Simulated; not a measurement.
# SmN, a composed functional: a self-consistent calculation at fixed positions

Program: an electronic-structure code (development build), plane waves with its own PAW datasets. The cell is a known structure type with other elements put in, at an estimated volume. It was generated, and needn't be a real material.

## Input

Lengths are in Å, energies in eV and positions fractional. Keys for the starting density, mixing and convergence are left out.

```yaml
crystal:
  lattice:
    - [0.0, 2.466451, 2.466451]
    - [2.466451, 0.0, 2.466451]
    - [2.466451, 2.466451, 0.0]
  atoms:
    - { symbol: Sm, position: [0.5, 0.5, 0.5] }
    - { symbol: "N", position: [0.0, 0.0, 0.0] }
kpoints:
  mp_grid: { grid: [6, 6, 6], shift: [0.0, 0.0, 0.0] }
magnetization:
  spin_polarized: false
scf:
  occupations: { method: fermi_dirac }
  lower_state_search: standard
hamiltonian:
  pseudopotentials: { kind: paw }
  xc: { exchange: r2scan, correlation: pbe }
basis:
  ecutwfc: 500
```

## Result

- Free energy: -8640.1943 eV per cell, -4320.0971 eV per atom (its zero depends on the PAW datasets)
- Energy extrapolated to zero smearing: -8640.1073 eV per cell
- Valence electrons: 21
- k-points at the start of the run: 112 (the crystal's symmetry wasn't imposed)
- Spin: not polarised

Electrons near each atom are the smooth valence density's integral over a sphere (radii in Å: Sm 1.40, N 1.02). The spheres may overlap, only waves up to 11 Å⁻¹ are summed, and the values aren't ionic charges.

| Atom | Electrons |
|---|---|
| Sm 1 | 13.82 |
| N 2 | 4.88 |

Long-wave Fourier components of the smooth valence density, as its integral over the cell times exp(-iG·r), in electrons:

| h k l | d, Å | Re | Im |
|---|---|---|---|
| 0 0 1 | 2.848 | -4.83 | 0.00 |
| 0 1 0 | 2.848 | -4.81 | 0.00 |
| 1 0 0 | 2.848 | -4.83 | 0.00 |
| 1 1 1 | 2.848 | -4.83 | 0.00 |
| 0 1 1 | 2.466 | 9.87 | 0.00 |
| 1 0 1 | 2.466 | 9.87 | 0.00 |
| 1 1 0 | 2.466 | 9.87 | 0.00 |
| 1 1 2 | 1.744 | 5.27 | 0.00 |
| 1 -1 0 | 1.744 | 5.27 | 0.00 |
| 0 1 -1 | 1.744 | 5.27 | 0.00 |
| 1 0 -1 | 1.744 | 5.27 | 0.00 |
| 1 2 1 | 1.744 | 5.27 | 0.00 |
| 2 1 1 | 1.744 | 5.27 | 0.00 |
| 0 1 2 | 1.487 | -1.53 | 0.00 |

This state isn't known to be the ground state.
